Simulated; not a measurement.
# Au6Yb2Ce2, a composed functional: a self-consistent calculation at fixed positions

Program: an electronic-structure code (development build), plane waves with its own PAW datasets. The cell is a known structure type with other elements put in, at an estimated volume. It was generated, and needn't be a real material.

## Input

Lengths are in Å, energies in eV and positions fractional. Keys for the starting density, mixing and convergence are left out.

```yaml
crystal:
  lattice:
    - [3.80817, 0.0, 0.0]
    - [1.904085, -6.208322, 0.0]
    - [0.0, 0.0, -9.382669]
  atoms:
    - { symbol: Au, position: [0.088, 0.824, 0.75] }
    - { symbol: Au, position: [0.912, 0.176, 0.25] }
    - { symbol: Yb, position: [0.0, 0.0, 0.0] }
    - { symbol: Yb, position: [0.0, 0.0, 0.5] }
    - { symbol: Au, position: [0.35551, 0.28898, 0.9366] }
    - { symbol: Au, position: [0.64449, 0.71102, 0.4366] }
    - { symbol: Au, position: [0.64449, 0.71102, 0.0634] }
    - { symbol: Au, position: [0.35551, 0.28898, 0.5634] }
    - { symbol: Ce, position: [0.74853, 0.50294, 0.75] }
    - { symbol: Ce, position: [0.25147, 0.49706, 0.25] }
kpoints:
  mp_grid: { grid: [5, 3, 2], shift: [0.0, 0.5, 0.5] }
magnetization:
  spin_polarized: false
scf:
  occupations: { method: fermi_dirac }
  lower_state_search: standard
hamiltonian:
  pseudopotentials: { kind: paw }
  xc: { exchange: r2scan, correlation: pbe }
basis:
  ecutwfc: 500
```

## Result

- Free energy: -119756.8940 eV per cell, -11975.6894 eV per atom (its zero depends on the PAW datasets)
- Energy extrapolated to zero smearing: -119756.6443 eV per cell
- Valence electrons: 186
- k-points at the start of the run: 8
- Spin: not polarised

Electrons near each atom are the smooth valence density's integral over a sphere (radii in Å: Au 1.40, Yb 1.40, Ce 1.40). The spheres may overlap, only waves up to 11 Å⁻¹ are summed, and the values aren't ionic charges.

| Atom | Electrons |
|---|---|
| Au 1 | 18.12 |
| Au 2 | 18.12 |
| Yb 3 | 22.47 |
| Yb 4 | 22.47 |
| Au 5 | 18.03 |
| Au 6 | 18.03 |
| Au 7 | 18.03 |
| Au 8 | 18.03 |
| Ce 9 | 9.46 |
| Ce 10 | 9.46 |

Long-wave Fourier components of the smooth valence density, as its integral over the cell times exp(-iG·r), in electrons:

| h k l | d, Å | Re | Im |
|---|---|---|---|
| 0 1 0 | 6.208 | 23.3 | 0.00 |
| 0 1 1 | 5.178 | -4.84 | 0.00 |
| 0 1 -1 | 5.178 | 4.84 | 0.00 |
| 0 0 2 | 4.691 | 36.8 | 0.00 |
| 0 1 2 | 3.743 | 27.5 | 0.00 |
| 0 1 -2 | 3.743 | 27.5 | 0.00 |
| 1 0 0 | 3.641 | 25.8 | 0.00 |
| 1 1 0 | 3.641 | 25.8 | 0.00 |
| 1 0 1 | 3.394 | 18.6 | 0.00 |
| 1 0 -1 | 3.394 | -18.6 | 0.00 |
| 1 1 1 | 3.394 | -18.6 | 0.00 |
| 1 1 -1 | 3.394 | 18.6 | 0.00 |
| 0 2 0 | 3.104 | -14.1 | 0.00 |
| 0 2 1 | 2.947 | -26.5 | 0.00 |

This state isn't known to be the ground state.
